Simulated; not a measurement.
# Re8Sr4, r2SCAN: a self-consistent calculation at fixed positions

Program: an electronic-structure code (development build), plane waves with its own PAW datasets. The cell is disordered. It was generated, and needn't be a real material.

## Input

Lengths are in Å, energies in eV and positions fractional. Keys for the starting density, mixing and convergence are left out.

```yaml
crystal:
  lattice:
    - [7.226143, -0.37065, 0.595579]
    - [0.438021, 7.765441, -0.663168]
    - [-1.184879, -0.593461, 6.68485]
  atoms:
    - { symbol: Re, position: [0.930698, 0.844108, 0.843546] }
    - { symbol: Re, position: [0.059703, 0.89115, 0.280962] }
    - { symbol: Re, position: [0.30352, 0.06561, 0.63647] }
    - { symbol: Re, position: [0.959451, 0.546055, 0.044724] }
    - { symbol: Re, position: [0.823369, 0.188558, 0.018096] }
    - { symbol: Re, position: [0.844649, 0.093174, 0.579172] }
    - { symbol: Sr, position: [0.097035, 0.352648, 0.407706] }
    - { symbol: Sr, position: [0.527623, 0.482898, 0.124676] }
    - { symbol: Sr, position: [0.316618, 0.682284, 0.755783] }
    - { symbol: Sr, position: [0.404442, 0.056431, 0.11243] }
    - { symbol: Re, position: [0.577773, 0.813353, 0.459474] }
    - { symbol: Re, position: [0.570886, 0.357431, 0.645905] }
kpoints:
  mp_grid: { grid: [3, 3, 3], shift: [0.0, 0.0, 0.5] }
magnetization:
  spin_polarized: false
scf:
  occupations: { method: fermi_dirac, width: 0.0156 }
  lower_state_search: "off"
hamiltonian:
  pseudopotentials: { kind: paw }
  xc: r2scan
basis:
  ecutwfc: 500
```

## Result

- Free energy: -101237.9860 eV per cell, -8436.4988 eV per atom (its zero depends on the PAW datasets)
- Energy extrapolated to zero smearing: -101237.9785 eV per cell
- Valence electrons: 160
- k-points at the start of the run: 14
- Spin: not polarised

Electrons near each atom are the smooth valence density's integral over a sphere (radii in Å: Re 1.40, Sr 1.40). The spheres may overlap, only waves up to 11 Å⁻¹ are summed, and the values aren't ionic charges.

| Atom | Electrons |
|---|---|
| Re 1 | 13.10 |
| Re 2 | 13.06 |
| Re 3 | 13.12 |
| Re 4 | 13.14 |
| Re 5 | 13.16 |
| Re 6 | 13.14 |
| Sr 7 | 8.06 |
| Sr 8 | 8.08 |
| Sr 9 | 8.10 |
| Sr 10 | 8.04 |
| Re 11 | 13.12 |
| Re 12 | 13.13 |

Long-wave Fourier components of the smooth valence density, as its integral over the cell times exp(-iG·r), in electrons:

| h k l | d, Å | Re | Im |
|---|---|---|---|
| 0 1 0 | 7.678 | 21.6 | -2.81 |
| 1 0 0 | 7.231 | 11.0 | 10.9 |
| 0 0 1 | 6.677 | -4.94 | 8.86 |
| 0 1 -1 | 5.560 | -21.7 | -2.34 |
| 1 -1 0 | 5.312 | 0.44 | -9.17 |
| 1 1 0 | 5.217 | 18.5 | 3.94 |
| 1 0 -1 | 5.141 | 22.2 | 17.3 |
| 1 0 1 | 4.699 | 16.4 | -0.44 |
| 0 1 1 | 4.640 | -12.4 | 7.63 |
| 1 1 -1 | 4.545 | 12.9 | -0.98 |
| 1 -1 1 | 4.282 | -10.6 | -13.2 |
| 1 -1 -1 | 4.043 | -16.2 | -17.3 |
| 0 2 0 | 3.839 | 5.68 | 5.77 |
| 1 1 1 | 3.781 | -6.49 | 20.1 |

This state isn't known to be the ground state.
